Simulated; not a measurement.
# Na4Tl2Br2, PBE: a self-consistent calculation at fixed positions

Program: an electronic-structure code (development build), plane waves with its own PAW datasets. The cell is a known structure type with other elements put in, then strained and with its atoms displaced. It was generated, and needn't be a real material.

## Input

Lengths are in Å, energies in eV and positions fractional. Keys for the starting density, mixing and convergence are left out.

```yaml
crystal:
  lattice:
    - [4.376266, -0.012709, 0.000805]
    - [-0.021661, 7.412633, 0.000625]
    - [0.008736, -2.540394, 7.078621]
  atoms:
    - { symbol: Na, position: [0.022434, 0.776672, 0.256899] }
    - { symbol: Na, position: [0.516552, 0.776883, 0.76427] }
    - { symbol: Na, position: [0.014865, 0.22272, 0.750456] }
    - { symbol: Na, position: [0.510257, 0.22939, 0.23641] }
    - { symbol: Tl, position: [0.515657, 0.491214, 0.989845] }
    - { symbol: Tl, position: [0.030701, 0.509853, 0.512271] }
    - { symbol: Br, position: [0.022793, 0.994833, 0.987846] }
    - { symbol: Br, position: [0.5264, 0.004948, 0.499902] }
kpoints:
  mp_grid: { grid: [4, 3, 3], shift: [0.0, 0.0, 0.5] }
magnetization:
  spin_polarized: false
scf:
  occupations: { method: cold, width: 0.2656 }
  lower_state_search: "off"
hamiltonian:
  pseudopotentials: { kind: paw }
  xc: pbe
basis:
  ecutwfc: 420
```

## Result

- Free energy: -34405.0273 eV per cell, -4300.6284 eV per atom (its zero depends on the PAW datasets)
- Energy extrapolated to zero smearing: -34405.0146 eV per cell
- Valence electrons: 76
- k-points at the start of the run: 19
- Spin: not polarised

Electrons near each atom are the smooth valence density's integral over a sphere (radii in Å: Na 1.40, Tl 1.40, Br 1.40). The spheres may overlap, only waves up to 11 Å⁻¹ are summed, and the values aren't ionic charges.

| Atom | Electrons |
|---|---|
| Na 1 | 8.26 |
| Na 2 | 8.30 |
| Na 3 | 8.30 |
| Na 4 | 8.26 |
| Tl 5 | 11.25 |
| Tl 6 | 11.24 |
| Br 7 | 6.11 |
| Br 8 | 6.09 |

Long-wave Fourier components of the smooth valence density, as its integral over the cell times exp(-iG·r), in electrons:

| h k l | d, Å | Re | Im |
|---|---|---|---|
| 0 0 1 | 7.079 | 1.11 | 2.08 |
| 0 1 0 | 6.977 | -5.64 | 0.04 |
| 0 1 -1 | 6.106 | 0.13 | -0.51 |
| 1 0 0 | 4.376 | -0.18 | -1.26 |
| 0 1 1 | 4.296 | 0.09 | -1.76 |
| 1 0 1 | 3.723 | -10.6 | 1.81 |
| 1 0 -1 | 3.722 | -9.56 | 0.84 |
| 1 -1 0 | 3.716 | 0.17 | -0.48 |
| 0 1 -2 | 3.701 | -10.0 | -0.88 |
| 1 1 0 | 3.698 | 0.66 | 2.02 |
| 0 2 -1 | 3.657 | -1.50 | 0.76 |
| 1 -1 1 | 3.565 | -4.47 | -0.35 |
| 1 1 -1 | 3.549 | -4.50 | -1.03 |
| 0 0 2 | 3.539 | -4.60 | 1.09 |

This state isn't known to be the ground state.
